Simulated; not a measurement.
# Ca2Na2C3O9, a composed functional: a self-consistent calculation at fixed positions

Program: an electronic-structure code (development build), plane waves with its own PAW datasets. The cell is strained, with displaced atoms. It was generated, and needn't be a real material.

## Input

Lengths are in Å, energies in eV and positions fractional. Keys for the starting density, mixing and convergence are left out.

```yaml
crystal:
  lattice:
    - [-5.028461, 0.000858, 0.010294]
    - [-0.006439, -5.743758, 3.566047]
    - [-0.008352, 5.795027, 3.645621]
  atoms:
    - { symbol: Ca, position: [0.471474, 0.777915, 0.232495] }
    - { symbol: Ca, position: [0.485397, 0.206159, 0.785655] }
    - { symbol: Na, position: [0.974979, 0.9216, 0.913926] }
    - { symbol: Na, position: [0.524204, 0.619524, 0.63103] }
    - { symbol: C, position: [0.995257, 0.842433, 0.455544] }
    - { symbol: C, position: [0.005187, 0.451467, 0.868512] }
    - { symbol: O, position: [0.998049, 0.878152, 0.266995] }
    - { symbol: O, position: [0.998244, 0.259217, 0.856281] }
    - { symbol: O, position: [0.792629, 0.868661, 0.542544] }
    - { symbol: O, position: [0.237269, 0.595042, 0.878541] }
    - { symbol: O, position: [0.231684, 0.873925, 0.575963] }
    - { symbol: O, position: [0.795895, 0.551962, 0.877344] }
    - { symbol: C, position: [0.496605, 0.229295, 0.218899] }
    - { symbol: O, position: [0.48445, 0.064988, 0.020174] }
    - { symbol: O, position: [0.490452, 0.197836, 0.426166] }
    - { symbol: O, position: [0.533573, 0.391625, 0.2214] }
kpoints:
  mp_grid: { grid: [4, 3, 3], shift: [0.5, 0.5, 0.5] }
magnetization:
  spin_polarized: false
scf:
  occupations: { method: methfessel_paxton, width: 0.0173 }
  lower_state_search: "off"
hamiltonian:
  pseudopotentials: { kind: paw }
  xc: { exchange: r2scan, correlation: pbe }
basis:
  ecutwfc: 500
```

## Result

- Free energy: -12500.2655 eV per cell, -781.2666 eV per atom (its zero depends on the PAW datasets)
- Energy extrapolated to zero smearing: -12500.2655 eV per cell
- Valence electrons: 104
- k-points at the start of the run: 18
- Spin: not polarised

Electrons near each atom are the smooth valence density's integral over a sphere (radii in Å: Ca 1.40, Na 1.40, C 1.06, O 0.95). The spheres may overlap, only waves up to 11 Å⁻¹ are summed, and the values aren't ionic charges.

| Atom | Electrons |
|---|---|
| Ca 1 | 8.37 |
| Ca 2 | 8.46 |
| Na 3 | 8.24 |
| Na 4 | 8.34 |
| C 5 | 5.78 |
| C 6 | 5.63 |
| O 7 | 5.81 |
| O 8 | 6.01 |
| O 9 | 6.23 |
| O 10 | 5.76 |
| O 11 | 5.86 |
| O 12 | 6.08 |
| C 13 | 6.04 |
| O 14 | 5.98 |
| O 15 | 5.72 |
| O 16 | 6.30 |

Long-wave Fourier components of the smooth valence density, as the integral over the cell of the density times exp(-iG·r), in electrons:

| h k l | d, Å | Re | Im |
|---|---|---|---|
| 0 0 1 | 6.154 | 5.99 | 10.3 |
| 0 1 0 | 6.077 | 8.26 | 8.38 |
| 0 1 -1 | 5.769 | -8.99 | -2.17 |
| 1 0 0 | 5.028 | -13.5 | 0.12 |
| 1 0 1 | 3.901 | 8.65 | 10.2 |
| 1 0 -1 | 3.887 | 8.34 | -11.4 |
| 1 1 0 | 3.880 | 8.67 | 10.8 |
| 1 -1 0 | 3.868 | 7.20 | -15.1 |
| 1 -1 1 | 3.791 | -13.4 | 0.53 |
| 1 1 -1 | 3.790 | -10.6 | 3.08 |
| 0 1 1 | 3.606 | -2.22 | -16.5 |
| 0 1 -2 | 3.413 | 0.43 | 7.18 |
| 0 2 -1 | 3.374 | -4.15 | -13.3 |
| 0 0 2 | 3.077 | -3.97 | 12.4 |

This state isn't known to be the ground state.
